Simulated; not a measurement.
# O6W2, PBEsol with spin-orbit coupling: a self-consistent calculation at fixed positions

Program: an electronic-structure code (development build), plane waves with its own PAW datasets. The cell is strained, with displaced atoms. It was generated, and needn't be a real material.

## Input

Lengths are in Å, energies in eV and positions fractional. Keys for the starting density, mixing and convergence are left out.

```yaml
crystal:
  lattice:
    - [5.49114691, -0.01055244, -0.06874433]
    - [-0.01055244, 5.41943422, -0.00292516]
    - [-0.04632017, -0.00197098, 3.78623803]
  atoms:
    - { symbol: O, position: [0.25489946, 0.24828303, 0.47925353] }
    - { symbol: O, position: [0.74961812, 0.7514437, 0.52694018] }
    - { symbol: W, position: [0.24569492, 0.25539726, 0.92776369], spin: 1, spin_axis: [-0.01223, -0.00052, 0.99993] }
    - { symbol: W, position: [0.75914807, 0.74988897, 0.07139836], spin: 1, spin_axis: [-0.01223, -0.00052, 0.99993] }
    - { symbol: O, position: [0.99844157, 0.9967752, 0.99583527] }
    - { symbol: O, position: [0.50036339, 5.498e-05, 0.00327355] }
    - { symbol: O, position: [0.49785855, 0.49886453, 0.99833297] }
    - { symbol: O, position: [0.00228902, 0.50033393, 0.0056754] }
kpoints:
  mp_grid: { grid: [4, 4, 5], shift: [0.0, 0.5, 0.0] }
magnetization:
  noncollinear: true
  spin_orbit: true
scf:
  occupations: { method: fermi_dirac, width: 0.0247 }
hamiltonian:
  pseudopotentials: { kind: paw_fr }
  xc: pbesol
basis:
  ecutwfc: 420
```

## Result

- Free energy: -23928.0642 eV per cell, -2991.0080 eV per atom (its zero depends on the PAW datasets)
- Energy extrapolated to zero smearing: -23928.0642 eV per cell
- Valence electrons: 64
- k-points at the start of the run: 80
- Spin: spinor wavefunctions, with every site's spin moment under 0.01 μB

Electrons near each atom are the smooth valence density's integral over a sphere (radii in Å: O 0.95, W 1.40). The spheres may overlap, only waves up to 11 Å⁻¹ are summed, and the values aren't ionic charges.

| Atom | Electrons |
|---|---|
| O 1 | 5.87 |
| O 2 | 5.85 |
| W 3 | 13.59 |
| W 4 | 13.53 |
| O 5 | 5.75 |
| O 6 | 5.69 |
| O 7 | 5.72 |
| O 8 | 5.76 |

Long-wave Fourier components of the smooth valence density, as its integral over the cell times exp(-iG·r), in electrons:

| h k l | d, Å | Re | Im |
|---|---|---|---|
| 1 0 0 | 5.490 | 0.68 | -0.10 |
| 0 1 0 | 5.419 | -0.24 | 0.10 |
| 1 -1 0 | 3.864 | 27.7 | -0.07 |
| 1 1 0 | 3.849 | -27.7 | 1.08 |
| 0 0 1 | 3.785 | 25.9 | 0.14 |
| 1 0 -1 | 3.153 | -4.49 | 0.04 |
| 0 1 -1 | 3.105 | -5.44 | 0.08 |
| 0 1 1 | 3.102 | 4.80 | 0.13 |
| 1 0 1 | 3.081 | 5.77 | -0.13 |
| 2 0 0 | 2.745 | -4.32 | 0.70 |
| 1 -1 -1 | 2.727 | 3.47 | -0.40 |
| 1 1 -1 | 2.724 | -3.25 | 0.39 |
| 0 2 0 | 2.710 | -4.27 | 0.64 |
| 1 -1 1 | 2.682 | 2.66 | 0.76 |

This state isn't known to be the ground state.
